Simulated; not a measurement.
# O6W2, PBE with spin-orbit coupling: a self-consistent calculation at fixed positions

Program: an electronic-structure code (development build), plane waves with its own PAW datasets. The cell is strained, with displaced atoms. It was generated, and needn't be a real material.

## Input

Lengths are in Å, energies in eV and positions fractional. Keys for the starting density, mixing and convergence are left out.

```yaml
crystal:
  lattice:
    - [5.68049993, 0.10071305, 0.07675683]
    - [0.10071305, 5.51840976, -0.04032229]
    - [0.05171902, -0.0271693, 3.71746298]
  atoms:
    - { symbol: O, position: [0.26260521, 0.25062357, 0.49129346] }
    - { symbol: O, position: [0.75675235, 0.75342147, 0.52927545] }
    - { symbol: W, position: [0.25350043, 0.23396837, 0.94501166], spin: 1, spin_axis: [0.01391, -0.00731, 0.99988] }
    - { symbol: W, position: [0.73144992, 0.74889396, 0.05366491], spin: 1, spin_axis: [0.01391, -0.00731, 0.99988] }
    - { symbol: O, position: [0.01037323, 0.00546278, 0.98896106] }
    - { symbol: O, position: [0.50994116, 0.97945211, 0.0015374] }
    - { symbol: O, position: [0.50162179, 0.49203958, 0.00569484] }
    - { symbol: O, position: [0.99349719, 0.496571, 0.00098826] }
kpoints:
  mp_grid: { grid: [3, 3, 5], shift: [0.5, 0.5, 0.5] }
magnetization:
  noncollinear: true
  spin_orbit: true
scf:
  occupations: { method: fermi_dirac }
hamiltonian:
  pseudopotentials: { kind: paw_fr }
  xc: pbe
basis:
  ecutwfc: 420
```

## Result

- Free energy: -24224.4807 eV per cell, -3028.0601 eV per atom (its zero depends on the PAW datasets)
- Energy extrapolated to zero smearing: -24224.4802 eV per cell
- Valence electrons: 64
- k-points at the start of the run: 45
- Spin: spinor wavefunctions, with every site's spin moment under 0.01 μB

Electrons near each atom are the smooth valence density's integral over a sphere (radii in Å: O 0.95, W 1.40). The spheres may overlap, only waves up to 11 Å⁻¹ are summed, and the values aren't ionic charges.

| Atom | Electrons |
|---|---|
| O 1 | 5.93 |
| O 2 | 5.87 |
| W 3 | 13.40 |
| W 4 | 13.49 |
| O 5 | 5.65 |
| O 6 | 5.85 |
| O 7 | 5.67 |
| O 8 | 5.66 |

Long-wave Fourier components of the smooth valence density, as its integral over the cell times exp(-iG·r), in electrons:

| h k l | d, Å | Re | Im |
|---|---|---|---|
| 1 0 0 | 5.676 | -1.65 | 0.23 |
| 0 1 0 | 5.515 | 0.99 | 0.20 |
| 1 1 0 | 4.029 | -28.3 | -2.12 |
| 1 -1 0 | 3.886 | 27.8 | -0.17 |
| 0 0 1 | 3.716 | 26.2 | 0.81 |
| 1 0 1 | 3.150 | 3.14 | 1.02 |
| 0 1 -1 | 3.104 | -3.38 | -0.54 |
| 1 0 -1 | 3.070 | -4.66 | -0.56 |
| 0 1 1 | 3.060 | 4.33 | 0.95 |
| 2 0 0 | 2.838 | -4.50 | -1.15 |
| 0 2 0 | 2.758 | -4.50 | 0.20 |
| 1 1 1 | 2.743 | -3.76 | -3.08 |
| 1 -1 1 | 2.727 | 4.06 | 1.52 |
| 1 1 -1 | 2.720 | -3.52 | -2.25 |

This state isn't known to be the ground state.
